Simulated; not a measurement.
# O6Co2Sr4Cl2, PBE +U: a self-consistent calculation at fixed positions

Program: an electronic-structure code (development build), plane waves with its own PAW datasets. The cell matches entry 4002300 of the Crystallography Open Database, at 1.037 times its volume per atom.

## Input

Lengths are in Å, energies in eV and positions fractional. Keys for the starting density, mixing and convergence are left out.

```yaml
crystal:
  lattice:
    - [3.95003629, 0.0, 0.0]
    - [0.0, 3.95003629, 0.0]
    - [0.0, 0.0, 14.48275114]
  atoms:
    - { symbol: O, position: [0.25, 0.25, 0.0745] }
    - { symbol: O, position: [0.75, 0.75, 0.9255] }
    - { symbol: Co, position: [0.25, 0.25, 0.2069], spin: 3.0 }
    - { symbol: Co, position: [0.75, 0.75, 0.7931], spin: 3.0 }
    - { symbol: Sr, position: [0.75, 0.75, 0.3442] }
    - { symbol: Sr, position: [0.25, 0.25, 0.6558] }
    - { symbol: Sr, position: [0.75, 0.75, 0.0981] }
    - { symbol: Sr, position: [0.25, 0.25, 0.9019] }
    - { symbol: Cl, position: [0.25, 0.25, 0.4247] }
    - { symbol: Cl, position: [0.75, 0.75, 0.5753] }
    - { symbol: O, position: [0.25, 0.75, 0.2296] }
    - { symbol: O, position: [0.75, 0.25, 0.2296] }
    - { symbol: O, position: [0.75, 0.25, 0.7704] }
    - { symbol: O, position: [0.25, 0.75, 0.7704] }
kpoints:
  mp_grid: { grid: [5, 5, 2], shift: [0.5, 0.5, 0.5] }
magnetization:
  spin_polarized: true
scf:
  occupations: { method: fermi_dirac }
hamiltonian:
  pseudopotentials: { kind: paw }
  xc: pbe
  hubbard:
    projectors: all-electron-ortho-atomic
    sites: [{ species: Co, l: d, u_eff: 6.38 }]
basis:
  ecutwfc: 420
```

## Result

- Free energy: -30001.9728 eV per cell, -2142.9981 eV per atom (its zero depends on the PAW datasets)
- Energy extrapolated to zero smearing: -30001.8938 eV per cell
- Valence electrons: 124
- k-points at the start of the run: 25 (the crystal's symmetry wasn't imposed)
- Spin: collinear
- Total spin moment of the cell: about 4.1 μB

Electrons near each atom are the smooth valence density's integral over a sphere (radii in Å: O 0.95, Co 1.39, Sr 1.40, Cl 1.28). The spheres may overlap, only waves up to 11 Å⁻¹ are summed, and the values aren't ionic charges. The spin moments are the program's own, from other spheres that don't overlap.

| Atom | Electrons | Spin moment, μB |
|---|---|---|
| O 1 | 5.60 | -0.12 |
| O 2 | 5.60 | -0.12 |
| Co 3 | 16.91 | 2.25 |
| Co 4 | 16.91 | 2.25 |
| Sr 5 | 8.06 | 0.00 |
| Sr 6 | 8.06 | 0.00 |
| Sr 7 | 8.08 | 0.00 |
| Sr 8 | 8.08 | 0.00 |
| Cl 9 | 6.26 | 0.00 |
| Cl 10 | 6.26 | 0.00 |
| O 11 | 5.65 | -0.17 |
| O 12 | 5.65 | -0.17 |
| O 13 | 5.65 | -0.17 |
| O 14 | 5.65 | -0.17 |

Long-wave Fourier components of the smooth valence density, as its integral over the cell times exp(-iG·r), in electrons:

| h k l | d, Å | Re | Im |
|---|---|---|---|
| 0 0 1 | 14.483 | 15.4 | 0.00 |
| 0 0 2 | 7.241 | -36.2 | 0.00 |
| 0 0 3 | 4.828 | -19.6 | 0.00 |
| 0 1 1 | 3.811 | -18.5 | 0.00 |
| 0 1 -1 | 3.811 | 18.5 | 0.00 |
| 1 0 1 | 3.811 | -18.5 | 0.00 |
| 1 0 -1 | 3.811 | 18.5 | 0.00 |
| 0 0 4 | 3.621 | 7.34 | 0.00 |
| 0 1 2 | 3.468 | -14.5 | 0.00 |
| 0 1 -2 | 3.468 | 14.5 | 0.00 |
| 1 0 2 | 3.468 | -14.5 | 0.00 |
| 1 0 -2 | 3.468 | 14.5 | 0.00 |
| 0 1 3 | 3.057 | 11.9 | 0.00 |
| 0 1 -3 | 3.057 | -11.8 | 0.00 |

This state isn't known to be the ground state.
